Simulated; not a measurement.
# PdN2Ag2, PBE with spin-orbit coupling: a self-consistent calculation at fixed positions

Program: an electronic-structure code (development build), plane waves with its own PAW datasets. The cell is a known structure type with other elements put in, at an estimated volume. It was generated, and needn't be a real material.

## Input

Lengths are in Å, energies in eV and positions fractional. Keys for the starting density, mixing and convergence are left out.

```yaml
crystal:
  lattice:
    - [0.0, 3.014567, 0.0]
    - [4.565124, 0.0, 0.0]
    - [2.282562, 1.507283, -4.959588]
  atoms:
    - { symbol: Pd, position: [0.0, 0.0, 0.0] }
    - { symbol: "N", position: [0.3627, 0.8627, 0.2746] }
    - { symbol: "N", position: [0.6373, 0.1373, 0.7254] }
    - { symbol: Ag, position: [0.35758, 0.35758, 0.28484] }
    - { symbol: Ag, position: [0.64242, 0.64242, 0.71516] }
kpoints:
  mp_grid: { grid: [6, 4, 4], shift: [0.0, 0.0, 0.0] }
magnetization:
  noncollinear: true
  spin_orbit: true
scf:
  occupations: { method: fermi_dirac }
hamiltonian:
  pseudopotentials: { kind: paw_fr }
  xc: pbe
basis:
  ecutwfc: 420
```

## Result

- Free energy: -22923.8750 eV per cell, -4584.7750 eV per atom (its zero depends on the PAW datasets)
- Energy extrapolated to zero smearing: -22923.8254 eV per cell
- Valence electrons: 66
- k-points at the start of the run: 96 (the crystal's symmetry wasn't imposed)
- Spin: spinor wavefunctions, with every site's spin moment under 0.01 μB

Electrons near each atom are the smooth valence density's integral over a sphere (radii in Å: Pd 1.40, N 1.02, Ag 1.40). The spheres may overlap, only waves up to 11 Å⁻¹ are summed, and the values aren't ionic charges.

| Atom | Electrons |
|---|---|
| Pd 1 | 17.73 |
| N 2 | 4.71 |
| N 3 | 4.71 |
| Ag 4 | 17.97 |
| Ag 5 | 17.97 |

Long-wave Fourier components of the smooth valence density, as its integral over the cell times exp(-iG·r), in electrons:

| h k l | d, Å | Re | Im |
|---|---|---|---|
| 0 0 1 | 4.960 | 6.73 | 0.00 |
| 0 1 0 | 4.147 | 0.42 | 0.00 |
| 0 1 1 | 4.147 | 0.42 | 0.00 |
| 1 0 0 | 2.884 | -8.27 | 0.00 |
| 1 0 1 | 2.884 | -8.27 | 0.00 |
| 0 1 2 | 2.678 | 26.0 | 0.00 |
| 0 1 -1 | 2.678 | 26.0 | 0.00 |
| 1 1 1 | 2.516 | 26.0 | 0.00 |
| 1 -1 0 | 2.516 | 26.0 | 0.00 |
| 0 0 2 | 2.480 | -15.0 | 0.00 |
| 0 2 1 | 2.283 | 33.5 | 0.00 |
| 1 1 0 | 2.244 | 5.23 | 0.00 |
| 1 -1 -1 | 2.244 | 5.23 | 0.00 |
| 1 1 2 | 2.244 | 5.23 | 0.00 |

This state isn't known to be the ground state.
